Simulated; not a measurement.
# KMgF3Lu2O2Cl2, a composed functional: a self-consistent calculation at fixed positions

Program: an electronic-structure code (development build), plane waves with its own PAW datasets. The cell is a stack of two films. It was generated, and needn't be a real material.

## Input

Lengths are in Å, energies in eV and positions fractional. Keys for the starting density, mixing and convergence are left out.

```yaml
crystal:
  lattice:
    - [3.916569, -0.01471, 0.048358]
    - [0.01471, -4.031586, 0.078386]
    - [0.138682, -0.224799, 11.42886]
  atoms:
    - { symbol: K, position: [0.31194, 0.043909, 0.26258] }
    - { symbol: Mg, position: [0.887812, 0.527734, 0.057242] }
    - { symbol: F, position: [0.831631, 0.567208, 0.237076] }
    - { symbol: F, position: [0.808558, 0.066903, 0.093312] }
    - { symbol: F, position: [0.280694, 0.519046, 0.084823] }
    - { symbol: Lu, position: [0.087421, 0.434493, 0.786502] }
    - { symbol: Lu, position: [0.615336, 0.983374, 0.567262] }
    - { symbol: O, position: [0.607498, 0.476912, 0.66805] }
    - { symbol: O, position: [0.121979, 0.990049, 0.694426] }
    - { symbol: Cl, position: [0.030013, 0.4614, 0.461557] }
    - { symbol: Cl, position: [0.598775, 0.991408, 0.881512] }
kpoints:
  mp_grid: { grid: [5, 5, 2], shift: [0.0, 0.0, 0.0] }
magnetization:
  spin_polarized: false
scf:
  occupations: { method: fermi_dirac, width: 0.1062 }
  lower_state_search: "off"
hamiltonian:
  pseudopotentials: { kind: paw }
  xc: { exchange: rpw86, correlation: pbe }
basis:
  ecutwfc: 420
```

## Result

- Free energy: -38892.2815 eV per cell, -3535.6620 eV per atom (its zero depends on the PAW datasets)
- Energy extrapolated to zero smearing: -38892.2815 eV per cell
- Valence electrons: 116
- k-points at the start of the run: 26
- Spin: not polarised

Electrons near each atom are the smooth valence density's integral over a sphere (radii in Å: K 1.40, Mg 1.40, F 0.96, Lu 1.40, O 0.95, Cl 1.28). The spheres may overlap, only waves up to 11 Å⁻¹ are summed, and the values aren't ionic charges.

| Atom | Electrons |
|---|---|
| K 1 | 7.85 |
| Mg 2 | 10.73 |
| F 3 | 6.70 |
| F 4 | 6.74 |
| F 5 | 6.82 |
| Lu 6 | 22.84 |
| Lu 7 | 22.72 |
| O 8 | 5.68 |
| O 9 | 5.69 |
| Cl 10 | 6.24 |
| Cl 11 | 6.26 |

Long-wave Fourier components of the smooth valence density, as its integral over the cell times exp(-iG·r), in electrons:

| h k l | d, Å | Re | Im |
|---|---|---|---|
| 0 0 1 | 11.420 | -2.34 | 20.8 |
| 0 0 2 | 5.710 | -8.58 | -24.7 |
| 0 1 0 | 4.029 | -6.24 | -6.80 |
| 1 0 0 | 3.916 | 10.3 | 8.72 |
| 0 1 1 | 3.847 | -14.4 | -4.09 |
| 0 0 3 | 3.807 | -12.2 | -5.77 |
| 0 1 -1 | 3.754 | -28.2 | 0.24 |
| 1 0 1 | 3.732 | 21.7 | -3.38 |
| 1 0 -1 | 3.677 | 12.2 | -9.22 |
| 0 1 2 | 3.354 | 20.7 | -4.52 |
| 1 0 2 | 3.266 | -0.21 | 30.6 |
| 0 1 -2 | 3.233 | 11.9 | 17.2 |
| 1 0 -2 | 3.193 | -32.5 | 8.52 |
| 0 0 4 | 2.855 | 9.57 | -33.8 |

This state isn't known to be the ground state.
